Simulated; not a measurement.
# Ge4Pd4S4, r2SCAN: a self-consistent calculation at fixed positions

Program: an electronic-structure code (development build), plane waves with its own PAW datasets. The cell is a known structure type with other elements put in, then strained and with its atoms displaced. It was generated, and needn't be a real material.

## Input

Lengths are in Å, energies in eV and positions fractional. Keys for the starting density, mixing and convergence are left out.

```yaml
crystal:
  lattice:
    - [5.764237, 0.001419, 0.154784]
    - [0.001433, 5.901119, -0.049812]
    - [0.154193, -0.049155, 5.766835]
  atoms:
    - { symbol: Ge, position: [0.390537, 0.138948, 0.615608] }
    - { symbol: Ge, position: [0.611772, 0.865764, 0.120377] }
    - { symbol: Ge, position: [0.139885, 0.141852, 0.131008] }
    - { symbol: Ge, position: [0.856617, 0.878107, 0.609279] }
    - { symbol: Pd, position: [0.001595, 0.750078, 0.001297] }
    - { symbol: Pd, position: [0.01509, 0.235649, 0.493102] }
    - { symbol: Pd, position: [0.498788, 0.748901, 0.493922] }
    - { symbol: Pd, position: [0.523823, 0.258265, 0.971143] }
    - { symbol: S, position: [0.634897, 0.383859, 0.378902] }
    - { symbol: S, position: [0.369642, 0.626927, 0.899352] }
    - { symbol: S, position: [0.834563, 0.351248, 0.893655] }
    - { symbol: S, position: [0.147699, 0.619215, 0.385978] }
kpoints:
  mp_grid: { grid: [3, 3, 3], shift: [0.0, 0.5, 0.5] }
magnetization:
  spin_polarized: false
scf:
  occupations: { method: fermi_dirac, width: 0.0286 }
  lower_state_search: "off"
hamiltonian:
  pseudopotentials: { kind: paw }
  xc: r2scan
basis:
  ecutwfc: 500
```

## Result

- Free energy: -48779.7705 eV per cell, -4064.9809 eV per atom (its zero depends on the PAW datasets)
- Energy extrapolated to zero smearing: -48779.7704 eV per cell
- Valence electrons: 152
- k-points at the start of the run: 14
- Spin: not polarised

Electrons near each atom are the smooth valence density's integral over a sphere (radii in Å: Ge 1.40, Pd 1.40, S 1.32). The spheres may overlap, only waves up to 11 Å⁻¹ are summed, and the values aren't ionic charges.

| Atom | Electrons |
|---|---|
| Ge 1 | 13.20 |
| Ge 2 | 13.16 |
| Ge 3 | 13.13 |
| Ge 4 | 13.07 |
| Pd 5 | 17.56 |
| Pd 6 | 17.71 |
| Pd 7 | 17.82 |
| Pd 8 | 18.18 |
| S 9 | 5.44 |
| S 10 | 5.51 |
| S 11 | 6.04 |
| S 12 | 5.46 |

Long-wave Fourier components of the smooth valence density, as its integral over the cell times exp(-iG·r), in electrons:

| h k l | d, Å | Re | Im |
|---|---|---|---|
| 0 1 0 | 5.901 | 20.2 | -1.52 |
| 0 0 1 | 5.760 | -1.08 | -0.70 |
| 1 0 0 | 5.758 | -4.35 | 1.28 |
| 1 0 1 | 4.186 | -3.36 | -1.60 |
| 0 1 -1 | 4.157 | -6.03 | 0.21 |
| 1 1 0 | 4.123 | -12.7 | 0.27 |
| 1 -1 0 | 4.119 | 15.2 | 1.72 |
| 0 1 1 | 4.087 | -0.10 | 0.71 |
| 1 0 -1 | 3.967 | 2.79 | 5.32 |
| 1 -1 1 | 3.433 | 8.05 | -33.5 |
| 1 1 1 | 3.396 | -12.7 | 30.7 |
| 1 1 -1 | 3.312 | 18.6 | 26.5 |
| 1 -1 -1 | 3.273 | -17.5 | -29.9 |
| 0 2 0 | 2.950 | -50.4 | -0.86 |

This state isn't known to be the ground state.
